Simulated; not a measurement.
# Ti2O4, r2SCAN: a self-consistent calculation at fixed positions

Program: an electronic-structure code (development build), plane waves with its own PAW datasets. The cell matches entry 1530151 of the Crystallography Open Database, at 1.000 times its volume per atom.

## Input

Lengths are in Å, energies in eV and positions fractional. Keys for the starting density, mixing and convergence are left out.

```yaml
crystal:
  lattice:
    - [-1.89, 1.89, 4.755]
    - [1.89, -1.89, 4.755]
    - [1.89, 1.89, -4.755]
  atoms:
    - { symbol: Ti, position: [0.0, 0.0, 0.0] }
    - { symbol: Ti, position: [0.75, 0.25, 0.5] }
    - { symbol: O, position: [0.1775, 0.1775, 0.0] }
    - { symbol: O, position: [0.9275, 0.4275, 0.5] }
    - { symbol: O, position: [0.5725, 0.0725, 0.5] }
    - { symbol: O, position: [0.8225, 0.8225, 0.0] }
kpoints:
  mp_grid: { grid: [5, 5, 7], shift: [0.0, 0.0, 0.5] }
magnetization:
  spin_polarized: false
scf:
  occupations: { method: fermi_dirac, width: 0.0764 }
  lower_state_search: "off"
hamiltonian:
  pseudopotentials: { kind: paw }
  xc: r2scan
basis:
  ecutwfc: 500
```

## Result

- Free energy: -7287.9943 eV per cell, -1214.6657 eV per atom (its zero depends on the PAW datasets)
- Energy extrapolated to zero smearing: -7287.9943 eV per cell
- Valence electrons: 48
- k-points at the start of the run: 54
- Spin: not polarised

Electrons near each atom are the smooth valence density's integral over a sphere (radii in Å: Ti 1.40, O 0.95). The spheres may overlap, only waves up to 11 Å⁻¹ are summed, and the values aren't ionic charges.

| Atom | Electrons |
|---|---|
| Ti 1 | 13.00 |
| Ti 2 | 13.00 |
| O 3 | 5.94 |
| O 4 | 5.94 |
| O 5 | 5.94 |
| O 6 | 5.94 |

Long-wave Fourier components of the smooth valence density, as its integral over the cell times exp(-iG·r), in electrons:

| h k l | d, Å | Re | Im |
|---|---|---|---|
| 1 0 -1 | 3.513 | 12.3 | -12.3 |
| 0 1 0 | 3.513 | 12.3 | -12.3 |
| 0 1 -1 | 3.513 | 12.3 | 12.3 |
| 1 0 0 | 3.513 | 12.3 | 12.3 |
| 2 1 -2 | 2.429 | -1.66 | -1.66 |
| 1 2 -2 | 2.429 | -1.66 | 1.66 |
| 1 2 -1 | 2.429 | -1.66 | -1.66 |
| 2 1 -1 | 2.429 | -1.66 | 1.66 |
| 2 2 -2 | 2.377 | 7.75 | 0.00 |
| 2 0 -1 | 2.330 | 2.41 | 0.00 |
| 0 2 -1 | 2.330 | 2.41 | 0.00 |
| 1 1 0 | 2.330 | 2.41 | 0.00 |
| 1 1 -2 | 2.330 | 2.41 | 0.00 |
| 1 -1 1 | 1.890 | 20.6 | 0.00 |

This state isn't known to be the ground state.
